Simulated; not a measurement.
# Pr8Ge6, PBE: a self-consistent calculation at fixed positions

Program: an electronic-structure code (development build), plane waves with its own PAW datasets. The cell is a slab in vacuum. It was generated, and needn't be a real material.

## Input

Lengths are in Å, energies in eV and positions fractional. Keys for the starting density, mixing and convergence are left out.

```yaml
crystal:
  lattice:
    - [8.040729, 0.0, 0.0]
    - [-0.181766, 13.040834, 0.0]
    - [0.0, 0.0, 19.69014109]
  atoms:
    - { symbol: Pr, position: [0.111506, 0.926204, 0.43168812] }
    - { symbol: Pr, position: [0.727265, 0.168492, 0.46479969] }
    - { symbol: Pr, position: [0.409704, 0.742888, 0.4374479] }
    - { symbol: Pr, position: [0.927032, 0.602118, 0.44261971] }
    - { symbol: Pr, position: [0.230988, 0.180215, 0.47247884] }
    - { symbol: Pr, position: [0.604903, 0.433662, 0.43740651] }
    - { symbol: Pr, position: [0.763223, 0.851632, 0.5337346] }
    - { symbol: Pr, position: [0.243375, 0.494987, 0.53851865] }
    - { symbol: Ge, position: [0.95763, 0.042871, 0.5586762] }
    - { symbol: Ge, position: [0.122008, 0.739127, 0.53422796] }
    - { symbol: Ge, position: [0.471153, 0.289849, 0.56831188] }
    - { symbol: Ge, position: [0.969259, 0.356278, 0.49666941] }
    - { symbol: Ge, position: [0.447342, 0.988942, 0.49600034] }
    - { symbol: Ge, position: [0.650132, 0.607444, 0.53956957] }
kpoints:
  mp_grid: { grid: [3, 2, 1], shift: [0.5, 0.5, 0.0] }
magnetization:
  spin_polarized: false
scf:
  occupations: { method: methfessel_paxton, width: 0.0716 }
  lower_state_search: "off"
hamiltonian:
  pseudopotentials: { kind: paw }
  xc: pbe
efield:
  axis: 3
  dipole_correction: true
basis:
  ecutwfc: 420
```

## Result

- Free energy: -81233.2732 eV per cell, -5802.3767 eV per atom (its zero depends on the PAW datasets)
- Energy extrapolated to zero smearing: -81233.2718 eV per cell
- Valence electrons: 188
- k-points at the start of the run: 3
- Spin: not polarised

Electrons near each atom are the smooth valence density's integral over a sphere (radii in Å: Pr 1.40, Ge 1.40). The spheres may overlap, only waves up to 11 Å⁻¹ are summed, and the values aren't ionic charges.

| Atom | Electrons |
|---|---|
| Pr 1 | 10.44 |
| Pr 2 | 10.36 |
| Pr 3 | 10.37 |
| Pr 4 | 10.42 |
| Pr 5 | 10.38 |
| Pr 6 | 10.41 |
| Pr 7 | 10.36 |
| Pr 8 | 10.35 |
| Ge 9 | 12.70 |
| Ge 10 | 12.78 |
| Ge 11 | 12.61 |
| Ge 12 | 12.75 |
| Ge 13 | 12.72 |
| Ge 14 | 12.72 |

Long-wave Fourier components of the smooth valence density, as the integral over the cell of the density times exp(-iG·r), in electrons:

| h k l | d, Å | Re | Im |
|---|---|---|---|
| 0 0 1 | 19.690 | -177 | -2.03 |
| 0 1 0 | 13.041 | -0.93 | 3.21 |
| 0 1 1 | 10.873 | 3.73 | -2.52 |
| 0 1 -1 | 10.873 | -2.45 | -2.94 |
| 0 0 2 | 9.845 | 146 | 1.98 |
| 1 0 0 | 8.040 | 3.48 | -0.63 |
| 0 1 2 | 7.857 | -4.01 | 1.41 |
| 0 1 -2 | 7.857 | 4.28 | 1.58 |
| 1 0 1 | 7.443 | -4.82 | 0.16 |
| 1 0 -1 | 7.443 | -2.64 | 0.85 |
| 1 -1 0 | 6.887 | 5.22 | -15.1 |
| 1 1 0 | 6.802 | 10.7 | -0.29 |
| 0 0 3 | 6.563 | -105 | 0.80 |
| 0 2 0 | 6.520 | 0.74 | -1.58 |

This state isn't known to be the ground state. Spin polarisation was switched off, and a magnetic state may lie much lower.
